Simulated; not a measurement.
# O3LaV, r2SCAN +U: a self-consistent calculation at fixed positions

Program: an electronic-structure code (development build), plane waves with its own PAW datasets. The cell is strained, with displaced atoms. It was generated, and needn't be a real material.

## Input

Lengths are in Å, energies in eV and positions fractional. Keys for the starting density, mixing and convergence are left out.

```yaml
crystal:
  lattice:
    - [3.951348, 0.028073, -0.001998]
    - [0.028073, 3.957794, -0.003478]
    - [-0.001998, -0.003478, 3.966972]
  atoms:
    - { symbol: O, position: [0.53009, 0.451879, 0.023692] }
    - { symbol: O, position: [0.999774, 0.460801, 0.475785] }
    - { symbol: O, position: [0.502217, 0.997175, 0.493864] }
    - { symbol: La, position: [0.019328, 0.938003, 0.076726] }
    - { symbol: V, position: [0.476576, 0.546241, 0.547998] }
kpoints:
  mp_grid: { grid: [5, 5, 5], shift: [0.0, 0.0, 0.0] }
magnetization:
  spin_polarized: false
scf:
  occupations: { method: fermi_dirac, width: 0.0388 }
  lower_state_search: "off"
hamiltonian:
  pseudopotentials: { kind: paw }
  xc: r2scan
  hubbard:
    projectors: all-electron-ortho-atomic
    sites: [{ species: V, l: d, u: 4.32, j: 0.5 }]
basis:
  ecutwfc: 500
```

## Result

- Free energy: -10890.5460 eV per cell, -2178.1092 eV per atom (its zero depends on the PAW datasets)
- Energy extrapolated to zero smearing: -10890.5460 eV per cell
- Valence electrons: 42
- k-points at the start of the run: 63
- Spin: not polarised

Electrons near each atom are the smooth valence density's integral over a sphere (radii in Å: O 0.95, La 1.40, V 1.40). The spheres may overlap, only waves up to 11 Å⁻¹ are summed, and the values aren't ionic charges.

| Atom | Electrons |
|---|---|
| O 1 | 5.73 |
| O 2 | 5.76 |
| O 3 | 5.79 |
| La 4 | 8.13 |
| V 5 | 13.13 |

Eigenvalues of the Hubbard occupation matrices (for one spin):

- V 5 3d: 0.12 0.13 0.23 0.27 0.91

Long-wave Fourier components of the smooth valence density, as the integral over the cell of the density times exp(-iG·r), in electrons:

| h k l | d, Å | Re | Im |
|---|---|---|---|
| 0 0 1 | 3.967 | -9.19 | -1.62 |
| 0 1 0 | 3.958 | -8.84 | 2.33 |
| 1 0 0 | 3.951 | -8.86 | -1.11 |
| 1 1 0 | 2.816 | 7.15 | -0.81 |
| 0 1 -1 | 2.804 | 6.26 | 1.39 |
| 1 0 -1 | 2.801 | 5.98 | 5.27 |
| 0 1 1 | 2.799 | 5.34 | -3.98 |
| 1 0 1 | 2.798 | 6.61 | -2.34 |
| 1 -1 0 | 2.776 | 5.23 | 0.79 |
| 1 1 -1 | 2.299 | 5.83 | 1.64 |
| 1 1 1 | 2.294 | 6.79 | 3.91 |
| 1 -1 1 | 2.275 | 4.77 | -5.25 |
| 1 -1 -1 | 2.274 | 7.72 | -7.30 |
| 0 0 2 | 1.984 | 14.0 | -3.96 |

This state isn't known to be the ground state.
